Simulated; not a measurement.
# Ba4Ge2Ga2N, a composed functional: a self-consistent calculation at fixed positions

Program: an electronic-structure code (development build), plane waves with its own PAW datasets. The cell is a crystal's, with a point defect. It was generated, and needn't be a real material.

## Input

Lengths are in Å, energies in eV and positions fractional. Keys for the starting density, mixing and convergence are left out.

```yaml
crystal:
  lattice:
    - [7.267616, 0.00578, -0.057615]
    - [0.003357, 4.205757, 0.011959]
    - [-3.090135, 0.022633, 8.77067]
  atoms:
    - { symbol: Ba, position: [0.797504, 0.249075, 0.042262] }
    - { symbol: Ba, position: [0.212985, 0.748633, 0.967586] }
    - { symbol: Ba, position: [0.81591, 0.249352, 0.613151] }
    - { symbol: Ba, position: [0.191679, 0.739388, 0.380645] }
    - { symbol: Ge, position: [0.346013, 0.254003, 0.698012] }
    - { symbol: Ge, position: [0.655643, 0.750298, 0.292132] }
    - { symbol: Ga, position: [0.46281, 0.251491, 0.2435] }
    - { symbol: Ga, position: [0.539198, 0.75772, 0.752755] }
    - { symbol: "N", position: [0.823581, 0.747756, 0.824212] }
kpoints:
  mp_grid: { grid: [3, 4, 2], shift: [0.5, 0.5, 0.5] }
magnetization:
  spin_polarized: false
scf:
  occupations: { method: cold, width: 0.0318 }
  lower_state_search: "off"
hamiltonian:
  pseudopotentials: { kind: paw }
  xc: { exchange: pbe, correlation: lyp }
total_charge: -1
basis:
  ecutwfc: 420
```

## Result

- Free energy: -40314.1686 eV per cell, -4479.3521 eV per atom (its zero depends on the PAW datasets)
- Energy extrapolated to zero smearing: -40314.1687 eV per cell
- Valence electrons: 100
- k-points at the start of the run: 12
- Spin: not polarised

Electrons near each atom are the smooth valence density's integral over a sphere (radii in Å: Ba 1.40, Ge 1.40, Ga 1.40, N 1.02). The spheres may overlap, only waves up to 11 Å⁻¹ are summed, and the values aren't ionic charges.

| Atom | Electrons |
|---|---|
| Ba 1 | 7.42 |
| Ba 2 | 7.44 |
| Ba 3 | 7.41 |
| Ba 4 | 7.41 |
| Ge 5 | 13.02 |
| Ge 6 | 13.04 |
| Ga 7 | 12.17 |
| Ga 8 | 12.39 |
| N 9 | 4.73 |

Long-wave Fourier components of the smooth valence density, as its integral over the cell times exp(-iG·r), in electrons:

| h k l | d, Å | Re | Im |
|---|---|---|---|
| 0 0 1 | 8.746 | -0.94 | 3.34 |
| 1 0 0 | 6.835 | -25.8 | 4.20 |
| 1 0 -1 | 6.578 | -0.76 | 0.16 |
| 1 0 1 | 4.670 | 9.04 | 3.93 |
| 1 0 -2 | 4.430 | 32.3 | -5.43 |
| 0 0 2 | 4.373 | -31.8 | 1.22 |
| 0 1 0 | 4.206 | -0.28 | 4.14 |
| 0 1 1 | 3.799 | 1.48 | 2.96 |
| 0 1 -1 | 3.782 | -0.92 | 2.01 |
| 2 0 -1 | 3.629 | 14.9 | 2.55 |
| 1 1 0 | 3.587 | -9.44 | 2.24 |
| 1 -1 0 | 3.576 | 8.75 | -0.86 |
| 1 -1 -1 | 3.545 | 2.35 | -3.84 |
| 1 1 -1 | 3.542 | -2.20 | 4.04 |

This state isn't known to be the ground state.
